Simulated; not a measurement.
# In2Ho2, r2SCAN: a self-consistent calculation at fixed positions

Program: an electronic-structure code (development build), plane waves with its own PAW datasets. The cell is a known structure type with other elements put in, at an estimated volume. It was generated, and needn't be a real material.

## Input

Lengths are in Å, energies in eV and positions fractional. Keys for the starting density, mixing and convergence are left out.

```yaml
crystal:
  lattice:
    - [0.0, 3.824719, 3.824719]
    - [3.824719, 0.0, 3.824719]
    - [3.824719, 3.824719, 0.0]
  atoms:
    - { symbol: In, position: [0.0, 0.0, 0.0] }
    - { symbol: In, position: [0.25, 0.25, 0.25] }
    - { symbol: Ho, position: [0.5, 0.5, 0.5] }
    - { symbol: Ho, position: [0.75, 0.75, 0.75] }
kpoints:
  mp_grid: { grid: [4, 4, 4], shift: [0.0, 0.0, 0.0] }
magnetization:
  spin_polarized: false
scf:
  occupations: { method: fermi_dirac }
  lower_state_search: standard
hamiltonian:
  pseudopotentials: { kind: paw }
  xc: r2scan
basis:
  ecutwfc: 500
```

## Result

- Free energy: -33880.6140 eV per cell, -8470.1535 eV per atom (its zero depends on the PAW datasets)
- Energy extrapolated to zero smearing: -33880.2090 eV per cell
- Valence electrons: 68
- k-points at the start of the run: 36 (the crystal's symmetry wasn't imposed)
- Spin: not polarised

Electrons near each atom are the smooth valence density's integral over a sphere (radii in Å: In 1.40, Ho 1.40). The spheres may overlap, only waves up to 11 Å⁻¹ are summed, and the values aren't ionic charges.

| Atom | Electrons |
|---|---|
| In 1 | 11.43 |
| In 2 | 11.43 |
| Ho 3 | 18.96 |
| Ho 4 | 18.96 |

Long-wave Fourier components of the smooth valence density, as the integral over the cell of the density times exp(-iG·r), in electrons:

| h k l | d, Å | Re | Im |
|---|---|---|---|
| 0 0 1 | 4.416 | -6.72 | 6.72 |
| 0 1 0 | 4.416 | -6.72 | 6.72 |
| 1 0 0 | 4.416 | -6.72 | 6.72 |
| 1 1 1 | 4.416 | -6.72 | -6.72 |
| 0 1 -1 | 2.704 | 38.9 | 0.00 |
| 1 0 -1 | 2.704 | 38.9 | 0.00 |
| 1 1 2 | 2.704 | 38.9 | 0.00 |
| 1 2 1 | 2.704 | 38.9 | 0.00 |
| 1 -1 0 | 2.704 | 38.9 | 0.00 |
| 2 1 1 | 2.704 | 38.9 | 0.00 |
| 0 1 2 | 2.306 | -5.36 | -5.36 |
| 0 2 1 | 2.306 | -5.36 | -5.36 |
| 1 0 2 | 2.306 | -5.36 | -5.36 |
| 1 1 -1 | 2.306 | -5.36 | 5.36 |

This state isn't known to be the ground state. Spin polarisation was switched off, and a magnetic state may lie much lower.
